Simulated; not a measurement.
# Te3SCdAl2, a composed functional: a self-consistent calculation at fixed positions

Program: an electronic-structure code (development build), plane waves with its own PAW datasets. The cell is a crystal's, with a point defect. It was generated, and needn't be a real material.

## Input

Lengths are in Å, energies in eV and positions fractional. Keys for the starting density, mixing and convergence are left out.

```yaml
crystal:
  lattice:
    - [0.083987, 6.13824, 0.06537]
    - [5.760808, 0.083987, 0.072346]
    - [2.84892, 3.044722, -5.936518]
  atoms:
    - { symbol: Te, position: [0.36345, 0.368469, 0.756221] }
    - { symbol: Te, position: [0.635822, 0.113948, 0.257235] }
    - { symbol: Te, position: [0.874904, 0.897634, 0.726353] }
    - { symbol: S, position: [0.147756, 0.644271, 0.221947] }
    - { symbol: Cd, position: [0.007328, 0.995225, 0.992959] }
    - { symbol: Al, position: [0.766595, 0.260558, 0.48966] }
    - { symbol: Al, position: [0.510804, 0.490328, 0.996151] }
kpoints:
  mp_grid: { grid: [3, 4, 3], shift: [0.0, 0.0, 0.5] }
magnetization:
  spin_polarized: false
scf:
  occupations: { method: fermi_dirac, width: 0.0116 }
  lower_state_search: "off"
hamiltonian:
  pseudopotentials: { kind: paw }
  xc: { exchange: { slater: 0.71, pbe: 0.29 }, correlation: pbe }
basis:
  ecutwfc: 420
```

## Result

- Free energy: -30496.8712 eV per cell, -4356.6959 eV per atom (its zero depends on the PAW datasets)
- Energy extrapolated to zero smearing: -30496.8712 eV per cell
- Valence electrons: 80
- k-points at the start of the run: 19
- Spin: not polarised

Electrons near each atom are the smooth valence density's integral over a sphere (radii in Å: Te 1.40, S 1.32, Cd 1.40, Al 1.40). The spheres may overlap, only waves up to 11 Å⁻¹ are summed, and the values aren't ionic charges.

| Atom | Electrons |
|---|---|
| Te 1 | 14.24 |
| Te 2 | 14.25 |
| Te 3 | 14.27 |
| S 4 | 5.18 |
| Cd 5 | 19.03 |
| Al 6 | 2.11 |
| Al 7 | 1.98 |

Long-wave Fourier components of the smooth valence density, as its integral over the cell times exp(-iG·r), in electrons:

| h k l | d, Å | Re | Im |
|---|---|---|---|
| 0 0 1 | 6.003 | 16.5 | 9.47 |
| 1 0 0 | 5.511 | 10.6 | 6.55 |
| 1 0 1 | 5.417 | 21.8 | 2.01 |
| 0 1 0 | 5.242 | 24.1 | -7.91 |
| 0 1 1 | 5.143 | 9.50 | -3.39 |
| 1 1 1 | 4.258 | 7.95 | -1.29 |
| 1 -1 0 | 4.141 | 23.5 | 2.46 |
| 1 1 0 | 3.528 | 17.5 | 34.8 |
| 1 1 2 | 3.421 | 17.2 | -33.2 |
| 1 -1 1 | 3.414 | 14.4 | 33.3 |
| 1 -1 -1 | 3.404 | 14.9 | -36.2 |
| 1 0 -1 | 3.385 | 7.04 | -9.39 |
| 0 1 -1 | 3.324 | 14.5 | 4.46 |
| 1 0 2 | 3.320 | 19.6 | -7.31 |

This state isn't known to be the ground state.
